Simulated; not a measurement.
# O3Se2Co2La2, PBE +U: a self-consistent calculation at fixed positions

Program: an electronic-structure code (development build), plane waves with its own PAW datasets. The cell matches entry 4102406 of the Crystallography Open Database, at 1.026 times its volume per atom.

## Input

Lengths are in Å, energies in eV and positions fractional. Keys for the starting density, mixing and convergence are left out.

```yaml
crystal:
  lattice:
    - [-2.05258479, 2.05255453, 9.28976566]
    - [2.05258479, -2.05255453, 9.28976566]
    - [2.05258479, 2.05255453, -9.28976566]
  atoms:
    - { symbol: O, position: [0.25, 0.75, 0.5] }
    - { symbol: O, position: [0.75, 0.25, 0.5] }
    - { symbol: O, position: [0.5, 0.5, 0.0] }
    - { symbol: Se, position: [0.09533, 0.09533, 0.0] }
    - { symbol: Se, position: [0.90467, 0.90467, 0.0] }
    - { symbol: Co, position: [0.0, 0.5, 0.5] }
    - { symbol: Co, position: [0.5, 0.0, 0.5] }
    - { symbol: La, position: [0.6837, 0.6837, 0.0] }
    - { symbol: La, position: [0.3163, 0.3163, 0.0] }
  symmetry: { detect: false, time_reversal: true }
kpoints:
  mp_grid: { grid: [5, 5, 6], shift: [0.5, 0.5, 0.5] }
magnetization:
  spin_polarized: true
scf:
  occupations: { method: fermi_dirac }
  lower_state_search: "off"
hamiltonian:
  pseudopotentials: { kind: paw }
  xc: pbe
  hubbard:
    projectors: all-electron-ortho-atomic
    sites: [{ species: Co, l: d, u_eff: 1.97 }]
basis:
  ecutwfc: 420
```

## Result

- Free energy: -35400.8538 eV per cell, -3933.4282 eV per atom (its zero depends on the PAW datasets)
- Energy extrapolated to zero smearing: -35400.8505 eV per cell
- Valence electrons: 106
- k-points at the start of the run: 75
- Spin: collinear
- Total spin moment of the cell: about 0.0 μB

Electrons near each atom are the smooth valence density's integral over a sphere (radii in Å: O 0.95, Se 1.40, Co 1.39, La 1.40). The spheres may overlap, only waves up to 11 Å⁻¹ are summed, and the values aren't ionic charges. The spin moments are the program's own, from other spheres that don't overlap.

| Atom | Electrons | Spin moment, μB |
|---|---|---|
| O 1 | 5.70 | 0.00 |
| O 2 | 5.70 | 0.00 |
| O 3 | 5.66 | 0.00 |
| Se 4 | 15.10 | 0.00 |
| Se 5 | 15.10 | 0.00 |
| Co 6 | 16.26 | -2.35 |
| Co 7 | 16.26 | 2.35 |
| La 8 | 8.23 | 0.00 |
| La 9 | 8.23 | 0.00 |

Long-wave Fourier components of the smooth valence density, as its integral over the cell times exp(-iG·r), in electrons:

| h k l | d, Å | Re | Im |
|---|---|---|---|
| 1 1 -1 | 9.290 | 24.9 | 0.00 |
| 2 2 -2 | 4.645 | 24.5 | 0.00 |
| 0 1 0 | 4.008 | 11.2 | 0.00 |
| 1 0 -1 | 4.008 | 11.2 | 0.00 |
| 0 1 -1 | 4.008 | 11.2 | 0.00 |
| 1 0 0 | 4.008 | 11.2 | 0.00 |
| 1 2 -1 | 3.422 | -0.76 | 0.00 |
| 2 1 -2 | 3.422 | -0.76 | 0.00 |
| 1 2 -2 | 3.422 | -0.76 | 0.00 |
| 2 1 -1 | 3.422 | -0.76 | 0.00 |
| 3 3 -3 | 3.097 | 7.36 | 0.00 |
| 0 0 1 | 2.903 | -0.10 | 0.00 |
| 1 -1 0 | 2.903 | -0.10 | 0.00 |
| 0 2 -1 | 2.771 | -8.23 | 0.00 |

This state isn't known to be the ground state.
